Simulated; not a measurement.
# Ni2Li2As2Os2Si2Sm, a composed functional: a self-consistent calculation at fixed positions

Program: an electronic-structure code (development build), plane waves with its own PAW datasets. The cell is a stack of two films. It was generated, and needn't be a real material.

## Input

Lengths are in Å, energies in eV and positions fractional. Keys for the starting density, mixing and convergence are left out.

```yaml
crystal:
  lattice:
    - [3.990043, -0.027116, 0.071362]
    - [-0.027116, 3.957284, -0.061579]
    - [0.21662, -0.186924, 12.238365]
  atoms:
    - { symbol: Ni, position: [0.438596, 0.520064, 0.238885] }
    - { symbol: Ni, position: [0.920124, 0.020462, 0.234197] }
    - { symbol: Li, position: [0.931456, 0.494997, 0.121352] }
    - { symbol: Li, position: [0.41762, 0.029494, 0.351966] }
    - { symbol: As, position: [0.89781, 0.529855, 0.355616] }
    - { symbol: As, position: [0.412929, 0.001066, 0.118529] }
    - { symbol: Os, position: [0.025067, 0.625963, 0.682191] }
    - { symbol: Os, position: [0.492015, 0.113566, 0.687197] }
    - { symbol: Si, position: [0.52127, 0.591679, 0.56792] }
    - { symbol: Si, position: [0.014088, 0.102192, 0.793048] }
    - { symbol: Sm, position: [0.501764, 0.610221, 0.91441] }
kpoints:
  mp_grid: { grid: [5, 5, 2], shift: [0.5, 0.5, 0.5] }
magnetization:
  spin_polarized: false
scf:
  occupations: { method: fermi_dirac, width: 0.0123 }
  lower_state_search: "off"
hamiltonian:
  pseudopotentials: { kind: paw }
  xc: { exchange: { slater: 0.52, rpbe: 0.48 }, correlation: pbe }
basis:
  ecutwfc: 420
```

## Result

- Free energy: -53334.4926 eV per cell, -4848.5902 eV per atom (its zero depends on the PAW datasets)
- Energy extrapolated to zero smearing: -53334.4706 eV per cell
- Valence electrons: 128
- k-points at the start of the run: 25
- Spin: not polarised

Electrons near each atom are the smooth valence density's integral over a sphere (radii in Å: Ni 1.38, Li 1.40, As 1.40, Os 1.40, Si 1.40, Sm 1.40). The spheres may overlap, only waves up to 11 Å⁻¹ are summed, and the values aren't ionic charges.

| Atom | Electrons |
|---|---|
| Ni 1 | 17.79 |
| Ni 2 | 17.79 |
| Li 3 | 3.09 |
| Li 4 | 3.01 |
| As 5 | 14.07 |
| As 6 | 14.19 |
| Os 7 | 15.06 |
| Os 8 | 15.07 |
| Si 9 | 3.61 |
| Si 10 | 4.07 |
| Sm 11 | 13.64 |

Long-wave Fourier components of the smooth valence density, as its integral over the cell times exp(-iG·r), in electrons:

| h k l | d, Å | Re | Im |
|---|---|---|---|
| 0 0 1 | 12.228 | 3.48 | -19.6 |
| 0 0 2 | 6.114 | -48.9 | -15.3 |
| 0 0 3 | 4.076 | 15.8 | 16.9 |
| 1 0 0 | 3.988 | -12.2 | 0.16 |
| 0 1 0 | 3.956 | -7.43 | 8.97 |
| 1 0 1 | 3.831 | -12.6 | -10.6 |
| 0 1 -1 | 3.798 | 9.91 | 4.65 |
| 1 0 -1 | 3.753 | -22.0 | -1.97 |
| 0 1 1 | 3.731 | 5.82 | 1.10 |
| 1 0 2 | 3.395 | -18.5 | 5.04 |
| 0 1 -2 | 3.368 | 2.58 | 26.7 |
| 1 0 -2 | 3.288 | 3.49 | -7.78 |
| 0 1 2 | 3.276 | -8.11 | -19.2 |
| 0 0 4 | 3.057 | -2.29 | 25.0 |

This state isn't known to be the ground state.
